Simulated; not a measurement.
# Er3InBr3, r2SCAN: a self-consistent calculation at fixed positions

Program: an electronic-structure code (development build), plane waves with its own PAW datasets. The cell is a known structure type with other elements put in, at an estimated volume. It was generated, and needn't be a real material.

## Input

Lengths are in Å, energies in eV and positions fractional. Keys for the starting density, mixing and convergence are left out.

```yaml
crystal:
  lattice:
    - [5.961424, 0.0, 0.0]
    - [0.0, 5.961424, 0.0]
    - [0.0, 0.0, 5.961424]
  atoms:
    - { symbol: Er, position: [0.5, 0.5, 0.0] }
    - { symbol: Er, position: [0.0, 0.5, 0.5] }
    - { symbol: Er, position: [0.5, 0.0, 0.5] }
    - { symbol: In, position: [0.5, 0.5, 0.5] }
    - { symbol: Br, position: [0.5, 0.0, 0.0] }
    - { symbol: Br, position: [0.0, 0.5, 0.0] }
    - { symbol: Br, position: [0.0, 0.0, 0.5] }
kpoints:
  mp_grid: { grid: [3, 3, 3], shift: [0.0, 0.0, 0.0] }
magnetization:
  spin_polarized: false
scf:
  occupations: { method: fermi_dirac }
  lower_state_search: standard
hamiltonian:
  pseudopotentials: { kind: paw }
  xc: r2scan
total_charge: -2
basis:
  ecutwfc: 500
```

## Result

- Free energy: -50271.9769 eV per cell, -7181.7110 eV per atom (its zero depends on the PAW datasets)
- Energy extrapolated to zero smearing: -50271.4082 eV per cell
- Valence electrons: 102
- k-points at the start of the run: 14 (the crystal's symmetry wasn't imposed)
- Spin: not polarised

Electrons near each atom are the smooth valence density's integral over a sphere (radii in Å: Er 1.40, In 1.40, Br 1.40). The spheres may overlap, only waves up to 11 Å⁻¹ are summed, and the values aren't ionic charges.

| Atom | Electrons |
|---|---|
| Er 1 | 20.14 |
| Er 2 | 20.14 |
| Er 3 | 20.14 |
| In 4 | 11.89 |
| Br 5 | 6.25 |
| Br 6 | 6.25 |
| Br 7 | 6.25 |

Long-wave Fourier components of the smooth valence density, as its integral over the cell times exp(-iG·r), in electrons:

| h k l | d, Å | Re | Im |
|---|---|---|---|
| 0 0 1 | 5.961 | -25.3 | 0.00 |
| 0 1 0 | 5.961 | -25.3 | 0.00 |
| 1 0 0 | 5.961 | -25.3 | 0.00 |
| 0 1 1 | 4.215 | -12.0 | 0.00 |
| 0 1 -1 | 4.215 | -11.9 | 0.00 |
| 1 0 1 | 4.215 | -12.0 | 0.00 |
| 1 0 -1 | 4.215 | -11.9 | 0.00 |
| 1 1 0 | 4.215 | -12.0 | 0.00 |
| 1 -1 0 | 4.215 | -11.9 | 0.00 |
| 1 1 1 | 3.442 | 28.2 | 0.00 |
| 1 1 -1 | 3.442 | 28.1 | 0.00 |
| 1 -1 1 | 3.442 | 28.1 | 0.00 |
| 1 -1 -1 | 3.442 | 28.1 | 0.00 |
| 0 0 2 | 2.981 | 59.6 | 0.00 |

This state isn't known to be the ground state.
